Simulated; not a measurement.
# Te6Cd2, r2SCAN: a self-consistent calculation at fixed positions

Program: an electronic-structure code (development build), plane waves with its own PAW datasets. The cell is a known structure type with other elements put in, then strained and with its atoms displaced. It was generated, and needn't be a real material.

## Input

Lengths are in Å, energies in eV and positions fractional. Keys for the starting density, mixing and convergence are left out.

```yaml
crystal:
  lattice:
    - [2.943291, -2.306424, -5.952816]
    - [-0.073994, 3.814934, -5.952668]
    - [4.786774, 2.505595, 6.186351]
  atoms:
    - { symbol: Te, position: [0.928417, 0.585356, 0.746059] }
    - { symbol: Te, position: [0.239597, 0.943047, 0.764507] }
    - { symbol: Te, position: [0.623564, 0.246539, 0.765117] }
    - { symbol: Te, position: [0.070158, 0.416633, 0.28666] }
    - { symbol: Te, position: [0.726111, 0.075392, 0.237586] }
    - { symbol: Te, position: [0.415761, 0.765622, 0.260947] }
    - { symbol: Cd, position: [0.99599, 0.061748, 0.036716] }
    - { symbol: Cd, position: [0.500679, 0.506944, 0.485163] }
kpoints:
  mp_grid: { grid: [3, 3, 3], shift: [0.5, 0.5, 0.5] }
magnetization:
  spin_polarized: false
scf:
  occupations: { method: fermi_dirac }
  lower_state_search: "off"
hamiltonian:
  pseudopotentials: { kind: paw }
  xc: r2scan
basis:
  ecutwfc: 500
```

## Result

- Free energy: -58501.6169 eV per cell, -7312.7021 eV per atom (its zero depends on the PAW datasets)
- Energy extrapolated to zero smearing: -58501.4262 eV per cell
- Valence electrons: 136
- k-points at the start of the run: 14
- Spin: not polarised

Electrons near each atom are the smooth valence density's integral over a sphere (radii in Å: Te 1.40, Cd 1.40). The spheres may overlap, only waves up to 11 Å⁻¹ are summed, and the values aren't ionic charges.

| Atom | Electrons |
|---|---|
| Te 1 | 13.88 |
| Te 2 | 13.86 |
| Te 3 | 13.95 |
| Te 4 | 14.04 |
| Te 5 | 13.91 |
| Te 6 | 13.94 |
| Cd 7 | 18.92 |
| Cd 8 | 18.71 |

Long-wave Fourier components of the smooth valence density, as its integral over the cell times exp(-iG·r), in electrons:

| h k l | d, Å | Re | Im |
|---|---|---|---|
| 0 0 1 | 6.836 | -1.22 | -5.57 |
| 1 1 -1 | 6.003 | 4.08 | -2.46 |
| 0 1 0 | 5.733 | 1.68 | -7.24 |
| 1 0 0 | 5.634 | 1.90 | 3.14 |
| 1 0 -1 | 5.263 | 31.5 | -0.08 |
| 0 1 -1 | 5.195 | 36.2 | -5.28 |
| 1 1 0 | 5.136 | 30.9 | -8.70 |
| 1 1 -2 | 4.070 | 28.0 | 1.50 |
| 0 1 1 | 3.875 | 34.2 | -9.46 |
| 1 0 1 | 3.788 | 26.6 | 4.44 |
| 1 2 -1 | 3.530 | -11.0 | -10.1 |
| 2 1 -1 | 3.504 | 9.14 | -4.25 |
| 1 0 -2 | 3.461 | -7.28 | 5.69 |
| 0 0 2 | 3.418 | -33.1 | 3.96 |

This state isn't known to be the ground state.
